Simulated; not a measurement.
# Rh4Dy2, PBE: a self-consistent calculation at fixed positions

Program: an electronic-structure code (development build), plane waves with its own PAW datasets. The cell is a known structure type with other elements put in, at an estimated volume. It was generated, and needn't be a real material.

## Input

Lengths are in Å, energies in eV and positions fractional. Keys for the starting density, mixing and convergence are left out.

```yaml
crystal:
  lattice:
    - [0.0, 3.708249, 3.708249]
    - [3.708249, 0.0, 3.708249]
    - [3.708249, 3.708249, 0.0]
  atoms:
    - { symbol: Rh, position: [0.625, 0.625, 0.625] }
    - { symbol: Rh, position: [0.125, 0.625, 0.625] }
    - { symbol: Rh, position: [0.625, 0.625, 0.125] }
    - { symbol: Rh, position: [0.625, 0.125, 0.625] }
    - { symbol: Dy, position: [0.0, 0.0, 0.0] }
    - { symbol: Dy, position: [0.25, 0.25, 0.25] }
kpoints:
  mp_grid: { grid: [4, 4, 4], shift: [0.0, 0.0, 0.0] }
magnetization:
  spin_polarized: false
scf:
  occupations: { method: fermi_dirac }
  lower_state_search: "off"
hamiltonian:
  pseudopotentials: { kind: paw }
  xc: pbe
basis:
  ecutwfc: 420
```

## Result

- Free energy: -46818.8518 eV per cell, -7803.1420 eV per atom (its zero depends on the PAW datasets)
- Energy extrapolated to zero smearing: -46818.0806 eV per cell
- Valence electrons: 108
- k-points at the start of the run: 8
- Spin: not polarised

Electrons near each atom are the smooth valence density's integral over a sphere (radii in Å: Rh 1.40, Dy 1.40). The spheres may overlap, only waves up to 11 Å⁻¹ are summed, and the values aren't ionic charges.

| Atom | Electrons |
|---|---|
| Rh 1 | 16.46 |
| Rh 2 | 16.46 |
| Rh 3 | 16.46 |
| Rh 4 | 16.46 |
| Dy 5 | 18.03 |
| Dy 6 | 18.03 |

Long-wave Fourier components of the smooth valence density, as its integral over the cell times exp(-iG·r), in electrons:

| h k l | d, Å | Re | Im |
|---|---|---|---|
| 0 0 1 | 4.282 | -3.44 | 3.44 |
| 0 1 0 | 4.282 | -3.44 | 3.44 |
| 1 0 0 | 4.282 | -3.44 | 3.44 |
| 1 1 1 | 4.282 | -3.44 | -3.44 |
| 0 1 -1 | 2.622 | 22.7 | 0.00 |
| 1 0 -1 | 2.622 | 22.7 | 0.00 |
| 1 1 2 | 2.622 | 22.7 | 0.00 |
| 1 2 1 | 2.622 | 22.7 | 0.00 |
| 1 -1 0 | 2.622 | 22.7 | 0.00 |
| 2 1 1 | 2.622 | 22.7 | 0.00 |
| 0 1 2 | 2.236 | 20.9 | 20.9 |
| 0 2 1 | 2.236 | 20.9 | 20.9 |
| 1 0 2 | 2.236 | 20.9 | 20.9 |
| 1 1 -1 | 2.236 | 20.9 | -20.9 |

This state isn't known to be the ground state.
